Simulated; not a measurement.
# Na6P2S8, a composed functional: a self-consistent calculation at fixed positions

Program: an electronic-structure code (development build), plane waves with its own PAW datasets. The cell is a slab in vacuum. It was generated, and needn't be a real material.

## Input

Lengths are in Å, energies in eV and positions fractional. Keys for the starting density, mixing and convergence are left out.

```yaml
crystal:
  lattice:
    - [6.898424, 0.0, 0.0]
    - [0.004333, 7.229892, 0.0]
    - [0.0, 0.0, 23.00556917]
  atoms:
    - { symbol: Na, position: [0.507437, 0.424767, 0.41955666] }
    - { symbol: Na, position: [0.971137, 0.578785, 0.57059398] }
    - { symbol: Na, position: [0.963762, 0.074029, 0.57287088] }
    - { symbol: Na, position: [0.484082, 0.920153, 0.42230376] }
    - { symbol: Na, position: [0.980948, 0.007423, 0.42008579] }
    - { symbol: Na, position: [0.483053, 0.519673, 0.57117961] }
    - { symbol: P, position: [0.997569, 0.497702, 0.41598093] }
    - { symbol: P, position: [0.463314, 0.016583, 0.57030056] }
    - { symbol: S, position: [0.324525, 0.171778, 0.51769246] }
    - { symbol: S, position: [0.657916, 0.854733, 0.52533479] }
    - { symbol: S, position: [0.614034, 0.171698, 0.63052425] }
    - { symbol: S, position: [0.291477, 0.838412, 0.61833298] }
    - { symbol: S, position: [0.166958, 0.331911, 0.36947575] }
    - { symbol: S, position: [0.805259, 0.663827, 0.37233099] }
    - { symbol: S, position: [0.824912, 0.347745, 0.47816076] }
    - { symbol: S, position: [0.180224, 0.660567, 0.47610073] }
kpoints:
  mp_grid: { grid: [3, 3, 1], shift: [0.5, 0.5, 0.0] }
magnetization:
  spin_polarized: false
scf:
  occupations: { method: fermi_dirac }
  lower_state_search: "off"
hamiltonian:
  pseudopotentials: { kind: paw }
  xc: { exchange: r2scan, correlation: pbesol }
efield:
  axis: 3
  dipole_correction: true
  amplitude: 0.299
basis:
  ecutwfc: 500
```

## Result

- Free energy: -17749.1218 eV per cell, -1109.3201 eV per atom (its zero depends on the PAW datasets)
- Energy extrapolated to zero smearing: -17749.1218 eV per cell
- Valence electrons: 112
- k-points at the start of the run: 5
- Spin: not polarised

Electrons near each atom are the smooth valence density's integral over a sphere (radii in Å: Na 1.40, P 1.39, S 1.32). The spheres may overlap, only waves up to 11 Å⁻¹ are summed, and the values aren't ionic charges.

| Atom | Electrons |
|---|---|
| Na 1 | 8.28 |
| Na 2 | 8.18 |
| Na 3 | 8.21 |
| Na 4 | 8.18 |
| Na 5 | 8.16 |
| Na 6 | 8.19 |
| P 7 | 5.31 |
| P 8 | 5.74 |
| S 9 | 5.67 |
| S 10 | 5.53 |
| S 11 | 5.44 |
| S 12 | 5.45 |
| S 13 | 5.54 |
| S 14 | 5.47 |
| S 15 | 5.42 |
| S 16 | 5.35 |

Long-wave Fourier components of the smooth valence density, as its integral over the cell times exp(-iG·r), in electrons:

| h k l | d, Å | Re | Im |
|---|---|---|---|
| 0 0 1 | 23.006 | -96.3 | -1.93 |
| 0 0 2 | 11.503 | 57.0 | 2.16 |
| 0 0 3 | 7.668 | -12.7 | -0.27 |
| 0 1 0 | 7.230 | -0.15 | 0.07 |
| 1 0 0 | 6.898 | -1.77 | 0.56 |
| 0 1 1 | 6.897 | -0.23 | 5.66 |
| 0 1 -1 | 6.897 | 0.29 | -6.50 |
| 1 0 1 | 6.608 | 2.06 | -5.41 |
| 1 0 -1 | 6.608 | 0.99 | 4.39 |
| 0 1 2 | 6.121 | 0.98 | -6.14 |
| 0 1 -2 | 6.121 | -0.68 | 8.16 |
| 1 0 2 | 5.916 | -1.64 | 5.68 |
| 1 0 -2 | 5.916 | -0.13 | -4.92 |
| 0 0 4 | 5.751 | -20.0 | -2.76 |

This state isn't known to be the ground state.
